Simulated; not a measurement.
# K3Au3Sb2, PBE: a self-consistent calculation at fixed positions

Program: an electronic-structure code (development build), plane waves with its own PAW datasets. The cell matches entry 1510504 of the Crystallography Open Database, at 1.007 times its volume per atom.

## Input

Lengths are in Å, energies in eV and positions fractional. Keys for the starting density, mixing and convergence are left out.

```yaml
crystal:
  lattice:
    - [6.212272, 0.0, 0.0]
    - [-3.106136, 5.37999, 0.0]
    - [-3.106136, 1.79333, 7.189848]
  atoms:
    - { symbol: K, position: [0.5, 0.5, 0.5] }
    - { symbol: Au, position: [0.5, 0.0, 0.0] }
    - { symbol: Au, position: [0.0, 0.5, 0.0] }
    - { symbol: Au, position: [0.5, 0.5, 0.0] }
    - { symbol: Sb, position: [0.2423, 0.7577, 0.7269] }
    - { symbol: Sb, position: [0.7577, 0.2423, 0.2731] }
    - { symbol: K, position: [0.0807, 0.9193, 0.2421] }
    - { symbol: K, position: [0.9193, 0.0807, 0.7579] }
kpoints:
  mp_grid: { grid: [4, 4, 3], shift: [0.0, 0.0, 0.0] }
magnetization:
  spin_polarized: false
scf:
  occupations: { method: fermi_dirac }
  lower_state_search: "off"
hamiltonian:
  pseudopotentials: { kind: paw }
  xc: pbe
basis:
  ecutwfc: 420
```

## Result

- Free energy: -57033.9898 eV per cell, -7129.2487 eV per atom (its zero depends on the PAW datasets)
- Energy extrapolated to zero smearing: -57033.9888 eV per cell
- Valence electrons: 114
- k-points at the start of the run: 17
- Spin: not polarised

Electrons near each atom are the smooth valence density's integral over a sphere (radii in Å: K 1.40, Au 1.40, Sb 1.40). The spheres may overlap, only waves up to 11 Å⁻¹ are summed, and the values aren't ionic charges.

| Atom | Electrons |
|---|---|
| K 1 | 7.80 |
| Au 2 | 17.86 |
| Au 3 | 17.86 |
| Au 4 | 17.86 |
| Sb 5 | 13.25 |
| Sb 6 | 13.25 |
| K 7 | 7.85 |
| K 8 | 7.85 |

Long-wave Fourier components of the smooth valence density, as its integral over the cell times exp(-iG·r), in electrons:

| h k l | d, Å | Re | Im |
|---|---|---|---|
| 0 0 1 | 7.190 | 41.2 | 0.00 |
| 0 1 0 | 5.220 | -9.54 | 0.00 |
| 1 0 0 | 5.220 | -9.54 | 0.00 |
| 1 -1 -1 | 5.220 | -9.54 | 0.00 |
| 0 1 1 | 4.814 | -25.4 | 0.00 |
| 1 0 -1 | 4.814 | -25.4 | 0.00 |
| 1 -1 0 | 4.814 | -25.4 | 0.00 |
| 0 1 -1 | 3.809 | 7.46 | 0.00 |
| 1 0 1 | 3.809 | 7.46 | 0.00 |
| 1 -1 -2 | 3.809 | 7.46 | 0.00 |
| 0 0 2 | 3.595 | 14.9 | 0.00 |
| 0 1 2 | 3.366 | -22.6 | 0.00 |
| 1 0 -2 | 3.366 | -22.6 | 0.00 |
| 1 -1 1 | 3.366 | -22.6 | 0.00 |

This state isn't known to be the ground state.
